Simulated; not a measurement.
# Sr4N2Br2, PBE: a self-consistent calculation at fixed positions

Program: an electronic-structure code (development build), plane waves with its own PAW datasets. The cell is a known structure type with other elements put in, at an estimated volume, with no exact symmetry. It was generated, and needn't be a real material.

## Input

Lengths are in Å, energies in eV and positions fractional. Keys for the starting density, mixing and convergence are left out.

```yaml
crystal:
  lattice:
    - [6.02421759, 3.42940819, -0.05489476]
    - [-2.01388236, 3.43947146, 0.02867844]
    - [-0.0744476, -2.27465919, 7.29414215]
  atoms:
    - { symbol: Sr, position: [0.127275, 0.345875, 0.68289] }
    - { symbol: Sr, position: [0.609953, 0.861135, 0.697496] }
    - { symbol: Sr, position: [0.401078, 0.171278, 0.30145] }
    - { symbol: Sr, position: [0.906125, 0.657622, 0.286374] }
    - { symbol: "N", position: [0.240261, 0.759255, 0.510006] }
    - { symbol: "N", position: [0.750151, 0.276042, 0.518667] }
    - { symbol: Br, position: [0.996751, 0.034128, 0.997337] }
    - { symbol: Br, position: [0.498527, 0.527977, 0.0178] }
kpoints:
  mp_grid: { grid: [3, 5, 3], shift: [0.0, 0.5, 0.0] }
magnetization:
  spin_polarized: false
scf:
  occupations: { method: fermi_dirac }
  lower_state_search: "off"
hamiltonian:
  pseudopotentials: { kind: paw }
  xc: pbe
basis:
  ecutwfc: 420
```

## Result

- Free energy: -20520.9219 eV per cell, -2565.1152 eV per atom (its zero depends on the PAW datasets)
- Energy extrapolated to zero smearing: -20520.9217 eV per cell
- Valence electrons: 64
- k-points at the start of the run: 23
- Spin: not polarised

Electrons near each atom are the smooth valence density's integral over a sphere (radii in Å: Sr 1.40, N 1.02, Br 1.40). The spheres may overlap, only waves up to 11 Å⁻¹ are summed, and the values aren't ionic charges.

| Atom | Electrons |
|---|---|
| Sr 1 | 8.12 |
| Sr 2 | 8.09 |
| Sr 3 | 8.08 |
| Sr 4 | 8.07 |
| N 5 | 4.63 |
| N 6 | 4.57 |
| Br 7 | 6.16 |
| Br 8 | 6.17 |

Long-wave Fourier components of the smooth valence density, as the integral over the cell of the density times exp(-iG·r), in electrons:

| h k l | d, Å | Re | Im |
|---|---|---|---|
| 0 0 1 | 7.298 | -8.76 | -0.19 |
| 1 0 0 | 6.829 | -0.13 | -0.78 |
| 1 0 -1 | 5.477 | -0.03 | 1.41 |
| 1 0 1 | 4.608 | 0.01 | 0.83 |
| 0 1 0 | 3.858 | -0.47 | -0.71 |
| 0 1 -1 | 3.830 | 0.05 | -0.68 |
| 0 0 2 | 3.649 | -2.10 | -4.06 |
| 1 0 -2 | 3.476 | 0.41 | -0.32 |
| 1 -1 0 | 3.441 | 0.91 | 0.34 |
| 2 0 0 | 3.414 | 3.82 | -0.88 |
| 1 1 -1 | 3.393 | -0.40 | -1.11 |
| 2 0 -1 | 3.319 | -5.73 | 5.57 |
| 1 -1 1 | 3.291 | -5.73 | 0.75 |
| 1 1 0 | 3.283 | -5.32 | 0.64 |

This state isn't known to be the ground state.
